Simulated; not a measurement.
# Sb2Cd2Br2S4, r2SCAN: a self-consistent calculation at fixed positions

Program: an electronic-structure code (development build), plane waves with its own PAW datasets. The cell is strained, with displaced atoms. It was generated, and needn't be a real material.

## Input

Lengths are in Å, energies in eV and positions fractional. Keys for the starting density, mixing and convergence are left out.

```yaml
crystal:
  lattice:
    - [0.007604, 4.030388, -0.003959]
    - [6.735392, -2.002681, 0.03206]
    - [0.150052, 0.010089, -10.014238]
  atoms:
    - { symbol: Sb, position: [0.243479, 0.587616, 0.331042] }
    - { symbol: Sb, position: [0.715285, 0.448885, 0.694222] }
    - { symbol: Cd, position: [0.992562, 0.017563, 0.994228] }
    - { symbol: Cd, position: [0.002458, 0.002161, 0.507361] }
    - { symbol: Br, position: [0.313677, 0.726567, 0.922073] }
    - { symbol: Br, position: [0.622852, 0.297781, 0.088601] }
    - { symbol: S, position: [0.336464, 0.70894, 0.552203] }
    - { symbol: S, position: [0.639184, 0.322785, 0.41941] }
    - { symbol: S, position: [0.886634, 0.873862, 0.258898] }
    - { symbol: S, position: [0.071384, 0.185305, 0.7524] }
kpoints:
  mp_grid: { grid: [5, 3, 2], shift: [0.0, 0.5, 0.0] }
magnetization:
  spin_polarized: false
scf:
  occupations: { method: fermi_dirac }
  lower_state_search: "off"
hamiltonian:
  pseudopotentials: { kind: paw }
  xc: r2scan
basis:
  ecutwfc: 500
```

## Result

- Free energy: -38748.5744 eV per cell, -3874.8574 eV per atom (its zero depends on the PAW datasets)
- Energy extrapolated to zero smearing: -38748.5739 eV per cell
- Valence electrons: 108
- k-points at the start of the run: 16
- Spin: not polarised

Electrons near each atom are the smooth valence density's integral over a sphere (radii in Å: Sb 1.40, Cd 1.40, Br 1.40, S 1.32). The spheres may overlap, only waves up to 11 Å⁻¹ are summed, and the values aren't ionic charges.

| Atom | Electrons |
|---|---|
| Sb 1 | 12.88 |
| Sb 2 | 12.70 |
| Cd 3 | 18.46 |
| Cd 4 | 18.49 |
| Br 5 | 6.04 |
| Br 6 | 6.04 |
| S 7 | 5.35 |
| S 8 | 5.15 |
| S 9 | 5.17 |
| S 10 | 5.21 |

Long-wave Fourier components of the smooth valence density, as the integral over the cell of the density times exp(-iG·r), in electrons:

| h k l | d, Å | Re | Im |
|---|---|---|---|
| 0 0 1 | 10.015 | -10.7 | 1.11 |
| 0 1 0 | 6.739 | 12.1 | -0.01 |
| 0 1 1 | 5.618 | 18.0 | -4.77 |
| 0 1 -1 | 5.564 | 1.51 | -3.29 |
| 0 0 2 | 5.007 | 20.6 | 3.48 |
| 0 1 2 | 4.040 | 27.6 | -1.27 |
| 0 1 -2 | 3.999 | 45.8 | 1.44 |
| 1 0 0 | 3.865 | 26.2 | -0.25 |
| 1 -1 0 | 3.857 | 20.6 | 0.54 |
| 1 0 1 | 3.612 | -8.63 | 2.48 |
| 1 -1 -1 | 3.601 | -7.21 | -2.55 |
| 1 0 -1 | 3.600 | 9.27 | 1.34 |
| 1 -1 1 | 3.598 | 10.8 | 4.61 |
| 0 2 0 | 3.369 | 27.4 | -3.60 |

This state isn't known to be the ground state.
